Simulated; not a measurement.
# Cs2Cl6Au2, r2SCANh: a self-consistent calculation at fixed positions

Program: an electronic-structure code (development build), plane waves with its own PAW datasets. The cell matches entry 2310082 of the Crystallography Open Database, at 0.998 times its volume per atom.

## Input

Lengths are in Å, energies in eV and positions fractional. Keys for the starting density, mixing and convergence are left out.

```yaml
crystal:
  lattice:
    - [-3.590121, 3.590121, 5.006682]
    - [3.590121, -3.590121, 5.006682]
    - [3.590121, 3.590121, -5.006682]
  atoms:
    - { symbol: Cs, position: [0.75, 0.25, 0.5] }
    - { symbol: Cs, position: [0.25, 0.75, 0.5] }
    - { symbol: Cl, position: [0.261, 0.261, 0.522] }
    - { symbol: Cl, position: [0.261, 0.739, 0.0] }
    - { symbol: Cl, position: [0.739, 0.739, 0.478] }
    - { symbol: Cl, position: [0.739, 0.261, 0.0] }
    - { symbol: Au, position: [0.5, 0.5, 0.0] }
    - { symbol: Cl, position: [0.204, 0.204, 0.0] }
    - { symbol: Cl, position: [0.796, 0.796, 0.0] }
    - { symbol: Au, position: [0.0, 0.0, 0.0] }
kpoints:
  mp_grid: { grid: [2, 2, 2], shift: [0, 0, 0] }
magnetization:
  spin_polarized: false
scf:
  occupations: { method: fermi_dirac }
hamiltonian:
  pseudopotentials: { kind: paw }
  xc: r2scanh
basis:
  ecutwfc: 500
```

## Result

The hybrid ran on the mesh above. Its free energy and density were then corrected to a 3×3×4 mesh, by adding the change that an r2SCAN run showed between the two meshes.

- Free energy: -44207.7848 eV per cell, -4420.7785 eV per atom (its zero depends on the PAW datasets)
- Valence electrons: 98
- k-points at the start of the run: 4
- Spin: not polarised

Electrons near each atom are the smooth valence density's integral over a sphere (radii in Å: Cs 1.40, Cl 1.28, Au 1.40). The spheres may overlap, only waves up to 11 Å⁻¹ are summed, and the values aren't ionic charges.

| Atom | Electrons |
|---|---|
| Cs 1 | 6.69 |
| Cs 2 | 6.69 |
| Cl 3 | 6.25 |
| Cl 4 | 6.25 |
| Cl 5 | 6.25 |
| Cl 6 | 6.25 |
| Au 7 | 17.82 |
| Cl 8 | 6.60 |
| Cl 9 | 6.60 |
| Au 10 | 18.51 |

Long-wave Fourier components of the smooth valence density, as its integral over the cell times exp(-iG·r), in electrons:

| h k l | d, Å | Re | Im |
|---|---|---|---|
| 0 1 0 | 5.835 | 1.71 | 0.00 |
| 0 1 -1 | 5.835 | 1.71 | 0.00 |
| 1 0 0 | 5.835 | 1.71 | 0.00 |
| 1 0 -1 | 5.835 | 1.71 | 0.00 |
| 0 0 1 | 5.077 | 30.9 | 0.00 |
| 1 -1 0 | 5.077 | 30.9 | 0.00 |
| 1 1 -1 | 5.007 | 32.4 | 0.00 |
| 1 -1 1 | 3.590 | 26.2 | 0.00 |
| 1 -1 -1 | 3.590 | 26.2 | 0.00 |
| 0 2 -1 | 3.565 | 27.3 | 0.00 |
| 1 1 0 | 3.565 | 27.3 | 0.00 |
| 1 1 -2 | 3.565 | 27.3 | 0.00 |
| 2 0 -1 | 3.565 | 27.3 | 0.00 |
| 0 1 1 | 3.058 | 3.03 | 0.00 |

This state isn't known to be the ground state.
